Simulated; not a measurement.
# Ba2O6NaOs, PBE: a self-consistent calculation at fixed positions

Program: an electronic-structure code (development build), plane waves with its own PAW datasets. The cell is a slab in vacuum. It was generated, and needn't be a real material.

## Input

Lengths are in Å, energies in eV and positions fractional. Keys for the starting density, mixing and convergence are left out.

```yaml
crystal:
  lattice:
    - [6.038402, 0.0, 0.0]
    - [3.067912, -4.976706, 0.0]
    - [0.0, 0.0, 18.41527232]
  atoms:
    - { symbol: Ba, position: [0.542681, 0.505702, 0.59468377] }
    - { symbol: Ba, position: [0.879916, 0.86841, 0.46408846] }
    - { symbol: O, position: [0.065116, 0.483416, 0.59014971] }
    - { symbol: O, position: [0.378825, 0.344861, 0.47359267] }
    - { symbol: O, position: [0.365404, 0.890659, 0.47181733] }
    - { symbol: O, position: [0.069816, 0.01815, 0.58678371] }
    - { symbol: O, position: [0.526322, 0.01999, 0.59105895] }
    - { symbol: O, position: [0.910576, 0.344952, 0.47305548] }
    - { symbol: Na, position: [0.539481, 0.543015, 0.40531623] }
    - { symbol: Os, position: [0.210477, 0.184399, 0.534883] }
kpoints:
  mp_grid: { grid: [4, 4, 1], shift: [0.0, 0.0, 0.0] }
magnetization:
  spin_polarized: false
scf:
  occupations: { method: fermi_dirac }
hamiltonian:
  pseudopotentials: { kind: paw }
  xc: pbe
basis:
  ecutwfc: 420
efield:
  axis: 3
  dipole_correction: true
```

## Result

- Free energy: -28176.9906 eV per cell, -2817.6991 eV per atom (its zero depends on the PAW datasets)
- Energy extrapolated to zero smearing: -28176.8942 eV per cell
- Valence electrons: 81
- k-points at the start of the run: 10
- Spin: not polarised

Electrons near each atom are the smooth valence density's integral over a sphere (radii in Å: Ba 1.40, O 0.95, Na 1.40, Os 1.40). The spheres may overlap, only waves up to 11 Å⁻¹ are summed, and the values aren't ionic charges.

| Atom | Electrons |
|---|---|
| Ba 1 | 7.32 |
| Ba 2 | 7.32 |
| O 3 | 5.68 |
| O 4 | 5.62 |
| O 5 | 5.71 |
| O 6 | 5.66 |
| O 7 | 5.61 |
| O 8 | 5.67 |
| Na 9 | 8.48 |
| Os 10 | 16.06 |

Long-wave Fourier components of the smooth valence density, as the integral over the cell of the density times exp(-iG·r), in electrons:

| h k l | d, Å | Re | Im |
|---|---|---|---|
| 0 0 1 | 18.415 | -73.0 | 8.26 |
| 0 0 2 | 9.208 | 52.2 | -12.7 |
| 0 0 3 | 6.138 | -26.4 | 11.4 |
| 1 1 0 | 5.185 | -4.36 | -12.3 |
| 1 0 0 | 5.140 | -4.38 | -12.9 |
| 1 1 1 | 4.991 | 5.86 | 5.67 |
| 1 1 -1 | 4.991 | 4.55 | 16.8 |
| 0 1 0 | 4.977 | -0.91 | -12.0 |
| 1 0 1 | 4.951 | 7.51 | 15.9 |
| 1 0 -1 | 4.951 | -1.77 | 9.20 |
| 0 1 1 | 4.804 | 4.12 | 15.9 |
| 0 1 -1 | 4.804 | -4.75 | 7.69 |
| 0 0 4 | 4.604 | 3.98 | -5.34 |
| 1 1 2 | 4.518 | -8.57 | 1.26 |

This state isn't known to be the ground state.
